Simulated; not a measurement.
# I6Hg2Pb2, r2SCAN +U: a self-consistent calculation at fixed positions

Program: an electronic-structure code (development build), plane waves with its own PAW datasets. The cell is a known structure type with other elements put in, then strained and with its atoms displaced. It was generated, and needn't be a real material.

## Input

Lengths are in Å, energies in eV and positions fractional. Keys for the starting density, mixing and convergence are left out.

```yaml
crystal:
  lattice:
    - [4.583854, 0.013326, -0.013108]
    - [2.270483, -7.429145, 0.00588]
    - [0.033604, 0.019809, -11.780401]
  atoms:
    - { symbol: I, position: [0.92776, 0.182073, 0.729924] }
    - { symbol: I, position: [0.082856, 0.87134, 0.259988] }
    - { symbol: Hg, position: [0.272006, 0.49769, 0.712674] }
    - { symbol: Hg, position: [0.701345, 0.472046, 0.25843] }
    - { symbol: I, position: [0.664273, 0.734565, 0.960635] }
    - { symbol: I, position: [0.379439, 0.258138, 0.453113] }
    - { symbol: I, position: [0.303313, 0.306893, 0.053832] }
    - { symbol: I, position: [0.665188, 0.75192, 0.575092] }
    - { symbol: Pb, position: [0.045702, 0.98398, 0.004297] }
    - { symbol: Pb, position: [0.055844, 0.010744, 0.478312] }
kpoints:
  mp_grid: { grid: [4, 3, 2], shift: [0.0, 0.5, 0.5] }
magnetization:
  spin_polarized: false
scf:
  occupations: { method: fermi_dirac, width: 0.0679 }
  lower_state_search: "off"
hamiltonian:
  pseudopotentials: { kind: paw }
  xc: r2scan
  hubbard:
    projectors: all-electron-ortho-atomic
    sites: [{ species: Hg, l: d, u_eff: 6.22 }]
basis:
  ecutwfc: 500
```

## Result

- Free energy: -96668.3695 eV per cell, -9666.8369 eV per atom (its zero depends on the PAW datasets)
- Energy extrapolated to zero smearing: -96668.3159 eV per cell
- Valence electrons: 170
- k-points at the start of the run: 12
- Spin: not polarised

Electrons near each atom are the smooth valence density's integral over a sphere (radii in Å: I 1.40, Hg 1.40, Pb 1.40). The spheres may overlap, only waves up to 11 Å⁻¹ are summed, and the values aren't ionic charges.

| Atom | Electrons |
|---|---|
| I 1 | 15.04 |
| I 2 | 15.13 |
| Hg 3 | 18.36 |
| Hg 4 | 18.43 |
| I 5 | 15.10 |
| I 6 | 15.13 |
| I 7 | 15.05 |
| I 8 | 15.05 |
| Pb 9 | 11.86 |
| Pb 10 | 11.99 |

Eigenvalues of the Hubbard occupation matrices (for one spin):

- Hg 3 5d: 1.00 1.00 1.00 1.00 1.00
- Hg 4 5d: 1.00 1.00 1.00 1.00 1.00

Long-wave Fourier components of the smooth valence density, as its integral over the cell times exp(-iG·r), in electrons:

| h k l | d, Å | Re | Im |
|---|---|---|---|
| 0 0 1 | 11.780 | -7.35 | -1.53 |
| 0 1 0 | 7.436 | -2.40 | -5.07 |
| 0 1 -1 | 6.297 | -3.99 | 9.38 |
| 0 1 1 | 6.278 | -0.17 | 1.19 |
| 0 0 2 | 5.890 | 5.77 | -11.3 |
| 0 1 -2 | 4.625 | 30.2 | -5.10 |
| 0 1 2 | 4.610 | 30.6 | 13.6 |
| 1 0 0 | 4.388 | 7.83 | -6.32 |
| 1 1 0 | 4.373 | 10.2 | -4.87 |
| 1 0 1 | 4.120 | 6.14 | 1.80 |
| 1 1 1 | 4.106 | -10.8 | -14.1 |
| 1 0 -1 | 4.103 | 0.07 | -0.07 |
| 1 1 -1 | 4.094 | 3.71 | 7.74 |
| 0 0 3 | 3.927 | 25.5 | 0.20 |

This state isn't known to be the ground state.
